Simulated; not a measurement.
# Yb2Na2S3, PBEsol: a self-consistent calculation at fixed positions

Program: an electronic-structure code (development build), plane waves with its own PAW datasets. The cell is a crystal's, with a point defect. It was generated, and needn't be a real material.

## Input

Lengths are in Å, energies in eV and positions fractional. Keys for the starting density, mixing and convergence are left out.

```yaml
crystal:
  lattice:
    - [5.454502, 3.170264, 0.014339]
    - [-1.791271, 3.123678, -0.040024]
    - [1.87192, 0.996392, 7.03421]
  atoms:
    - { symbol: Yb, position: [0.02309, 0.058877, 0.98943] }
    - { symbol: Yb, position: [0.461771, 0.461223, 0.992974] }
    - { symbol: Na, position: [0.027432, 0.455036, 0.505434] }
    - { symbol: Na, position: [0.492453, 0.000236, 0.471769] }
    - { symbol: S, position: [0.198792, 0.530877, 0.818102] }
    - { symbol: S, position: [0.742648, 0.037104, 0.810305] }
    - { symbol: S, position: [0.291452, 0.956605, 0.152701] }
kpoints:
  mp_grid: { grid: [3, 5, 3], shift: [0.5, 0.5, 0.5] }
magnetization:
  spin_polarized: true
  magnetic_field: 23.69
scf:
  occupations: { method: fermi_dirac }
hamiltonian:
  pseudopotentials: { kind: paw }
  xc: pbesol
basis:
  ecutwfc: 420
```

## Result

- Free energy: -32965.1847 eV per cell, -4709.3121 eV per atom (its zero depends on the PAW datasets)
- Energy extrapolated to zero smearing: -32965.0796 eV per cell
- Valence electrons: 84
- k-points at the start of the run: 23
- Spin: collinear
- Total spin moment of the cell: about 0.0 μB

Electrons near each atom are the smooth valence density's integral over a sphere (radii in Å: Yb 1.40, Na 1.40, S 1.32). The spheres may overlap, only waves up to 11 Å⁻¹ are summed, and the values aren't ionic charges. The spin moments are the program's own, from other spheres that don't overlap.

| Atom | Electrons | Spin moment, μB |
|---|---|---|
| Yb 1 | 22.72 | 0.01 |
| Yb 2 | 22.84 | 0.01 |
| Na 3 | 8.22 | 0.00 |
| Na 4 | 8.19 | 0.00 |
| S 5 | 5.80 | 0.00 |
| S 6 | 5.48 | 0.00 |
| S 7 | 5.87 | 0.00 |

Long-wave Fourier components of the smooth valence density, as its integral over the cell times exp(-iG·r), in electrons:

| h k l | d, Å | Re | Im |
|---|---|---|---|
| 0 0 1 | 7.028 | 34.8 | 6.73 |
| 1 0 0 | 6.036 | 0.35 | -14.6 |
| 1 0 1 | 5.425 | -3.66 | -4.75 |
| 1 0 -1 | 4.036 | 3.24 | -11.9 |
| 0 1 0 | 3.600 | 2.98 | -12.1 |
| 0 0 2 | 3.514 | 43.3 | 7.67 |
| 1 0 2 | 3.513 | -2.02 | -8.11 |
| 0 1 -1 | 3.234 | -0.77 | -4.49 |
| 0 1 1 | 3.175 | 2.16 | -11.3 |
| 2 0 1 | 3.122 | 17.7 | 2.69 |
| 1 1 0 | 3.108 | 16.2 | 1.28 |
| 1 -1 0 | 3.076 | 16.6 | 9.03 |
| 2 0 0 | 3.018 | 36.1 | 0.71 |
| 1 -1 1 | 3.009 | 36.5 | 3.58 |

This state isn't known to be the ground state.
